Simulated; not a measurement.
# Si2Se8, RPBE: a self-consistent calculation at fixed positions

Program: an electronic-structure code (development build), plane waves with its own PAW datasets. The cell is a slab in vacuum. It was generated, and needn't be a real material.

## Input

Lengths are in Å, energies in eV and positions fractional. Keys for the starting density, mixing and convergence are left out.

```yaml
crystal:
  lattice:
    - [5.241754, 0.0, 0.0]
    - [-0.032656, -5.293998, 0.0]
    - [0.0, 0.0, 26.09463982]
  atoms:
    - { symbol: Si, position: [0.996954, 0.967368, 0.47106673] }
    - { symbol: Si, position: [0.003149, 0.984292, 0.67426261] }
    - { symbol: Se, position: [0.320634, 0.247865, 0.3257374] }
    - { symbol: Se, position: [0.219443, 0.282224, 0.5182205] }
    - { symbol: Se, position: [0.196405, 0.738664, 0.43681361] }
    - { symbol: Se, position: [0.214976, 0.75121, 0.62543825] }
    - { symbol: Se, position: [0.743083, 0.740094, 0.32700731] }
    - { symbol: Se, position: [0.742514, 0.747793, 0.52588871] }
    - { symbol: Se, position: [0.762011, 0.241979, 0.43253455] }
    - { symbol: Se, position: [0.746497, 0.222123, 0.61658719] }
kpoints:
  mp_grid: { grid: [4, 4, 1], shift: [0.0, 0.5, 0.0] }
magnetization:
  spin_polarized: false
scf:
  occupations: { method: fermi_dirac }
  lower_state_search: "off"
hamiltonian:
  pseudopotentials: { kind: paw }
  xc: rpbe
efield:
  axis: 3
  dipole_correction: true
  amplitude: -0.058
basis:
  ecutwfc: 420
```

## Result

- Free energy: -45070.2493 eV per cell, -4507.0249 eV per atom (its zero depends on the PAW datasets)
- Energy extrapolated to zero smearing: -45070.0065 eV per cell
- Valence electrons: 136
- k-points at the start of the run: 8
- Spin: not polarised

Electrons near each atom are the smooth valence density's integral over a sphere (radii in Å: Si 1.40, Se 1.40). The spheres may overlap, only waves up to 11 Å⁻¹ are summed, and the values aren't ionic charges.

| Atom | Electrons |
|---|---|
| Si 1 | 4.78 |
| Si 2 | 3.30 |
| Se 3 | 14.41 |
| Se 4 | 14.72 |
| Se 5 | 15.29 |
| Se 6 | 14.98 |
| Se 7 | 14.42 |
| Se 8 | 14.80 |
| Se 9 | 14.87 |
| Se 10 | 14.72 |

Long-wave Fourier components of the smooth valence density, as its integral over the cell times exp(-iG·r), in electrons:

| h k l | d, Å | Re | Im |
|---|---|---|---|
| 0 0 1 | 26.095 | -104 | -11.8 |
| 0 0 2 | 13.047 | 36.2 | 6.98 |
| 0 0 3 | 8.698 | 12.4 | 8.30 |
| 0 0 4 | 6.524 | -14.9 | -11.5 |
| 0 1 0 | 5.294 | 3.69 | 1.32 |
| 1 0 0 | 5.242 | 8.91 | 2.59 |
| 0 0 5 | 5.219 | -8.47 | -7.42 |
| 0 1 1 | 5.188 | -3.89 | 3.06 |
| 0 1 -1 | 5.188 | -0.05 | -4.54 |
| 1 0 1 | 5.139 | -8.23 | 5.37 |
| 1 0 -1 | 5.139 | -11.1 | -9.62 |
| 0 1 2 | 4.906 | 0.46 | -4.09 |
| 0 1 -2 | 4.906 | -3.57 | 3.13 |
| 1 0 2 | 4.864 | 9.61 | -4.58 |

This state isn't known to be the ground state.
